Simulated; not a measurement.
# Er2Cu10, PBE: a self-consistent calculation at fixed positions

Program: an electronic-structure code (development build), plane waves with its own PAW datasets. The cell is a known structure type with other elements put in, at an estimated volume. It was generated, and needn't be a real material.

## Input

Lengths are in Å, energies in eV and positions fractional. Keys for the starting density, mixing and convergence are left out.

```yaml
crystal:
  lattice:
    - [0.0, 3.37758464, 3.37758464]
    - [6.75516929, 0.0, 6.75516929]
    - [3.37758464, 3.37758464, 0.0]
  atoms:
    - { symbol: Er, position: [0.0, 0.0, 0.0], spin: 3.0 }
    - { symbol: Er, position: [0.0, 0.5, 0.0], spin: 3.0 }
    - { symbol: Cu, position: [0.625, 0.3125, 0.625], spin: 1.0 }
    - { symbol: Cu, position: [0.625, 0.8125, 0.625], spin: 1.0 }
    - { symbol: Cu, position: [0.125, 0.3125, 0.625], spin: 1.0 }
    - { symbol: Cu, position: [0.125, 0.8125, 0.625], spin: 1.0 }
    - { symbol: Cu, position: [0.625, 0.3125, 0.125], spin: 1.0 }
    - { symbol: Cu, position: [0.625, 0.8125, 0.125], spin: 1.0 }
    - { symbol: Cu, position: [0.625, 0.0625, 0.625], spin: 1.0 }
    - { symbol: Cu, position: [0.625, 0.5625, 0.625], spin: 1.0 }
    - { symbol: Cu, position: [0.25, 0.125, 0.25], spin: 1.0 }
    - { symbol: Cu, position: [0.25, 0.625, 0.25], spin: 1.0 }
kpoints:
  mp_grid: { grid: [5, 3, 5], shift: [0.5, 0.0, 0.5] }
magnetization:
  spin_polarized: true
scf:
  occupations: { method: gaussian, width: 0.0474 }
hamiltonian:
  pseudopotentials: { kind: paw }
  xc: pbe
basis:
  ecutwfc: 420
```

## Result

- Free energy: -90426.8851 eV per cell, -7535.5738 eV per atom (its zero depends on the PAW datasets)
- Energy extrapolated to zero smearing: -90426.8809 eV per cell
- Valence electrons: 234
- k-points at the start of the run: 24
- Spin: collinear

Electrons near each atom are the smooth valence density's integral over a sphere (radii in Å: Er 1.40, Cu 1.40). The spheres may overlap, only waves up to 11 Å⁻¹ are summed, and the values aren't ionic charges. The spin moments are the program's own, from other spheres that don't overlap.

| Atom | Electrons | Spin moment, μB |
|---|---|---|
| Er 1 | 20.25 | 2.67 |
| Er 2 | 20.25 | 2.67 |
| Cu 3 | 18.93 | -0.01 |
| Cu 4 | 18.93 | -0.01 |
| Cu 5 | 18.93 | 0.00 |
| Cu 6 | 18.93 | 0.00 |
| Cu 7 | 18.93 | 0.00 |
| Cu 8 | 18.93 | 0.00 |
| Cu 9 | 18.93 | 0.00 |
| Cu 10 | 18.93 | 0.00 |
| Cu 11 | 18.62 | -0.01 |
| Cu 12 | 18.62 | -0.01 |

Long-wave Fourier components of the smooth valence density, as its integral over the cell times exp(-iG·r), in electrons:

| h k l | d, Å | Re | Im |
|---|---|---|---|
| 0 2 0 | 3.900 | -12.0 | 13.3 |
| 0 0 1 | 3.900 | -12.0 | 13.3 |
| 1 2 1 | 3.900 | -12.0 | -13.3 |
| 1 0 0 | 3.900 | -12.0 | 13.3 |
| 0 2 1 | 3.378 | 0.45 | 0.00 |
| 1 0 1 | 3.378 | 0.44 | 0.00 |
| 1 2 0 | 3.378 | 0.45 | 0.00 |
| 0 2 -1 | 2.388 | 50.0 | 0.00 |
| 1 4 1 | 2.388 | 50.0 | 0.00 |
| 1 -2 0 | 2.388 | 50.0 | 0.00 |
| 1 2 2 | 2.388 | 50.0 | 0.00 |
| 1 0 -1 | 2.388 | 50.0 | 0.00 |
| 2 2 1 | 2.388 | 50.0 | 0.00 |
| 0 4 1 | 2.037 | 53.2 | 55.5 |

This state isn't known to be the ground state. An open f shell has many self-consistent states, and a run often ends in a higher one.
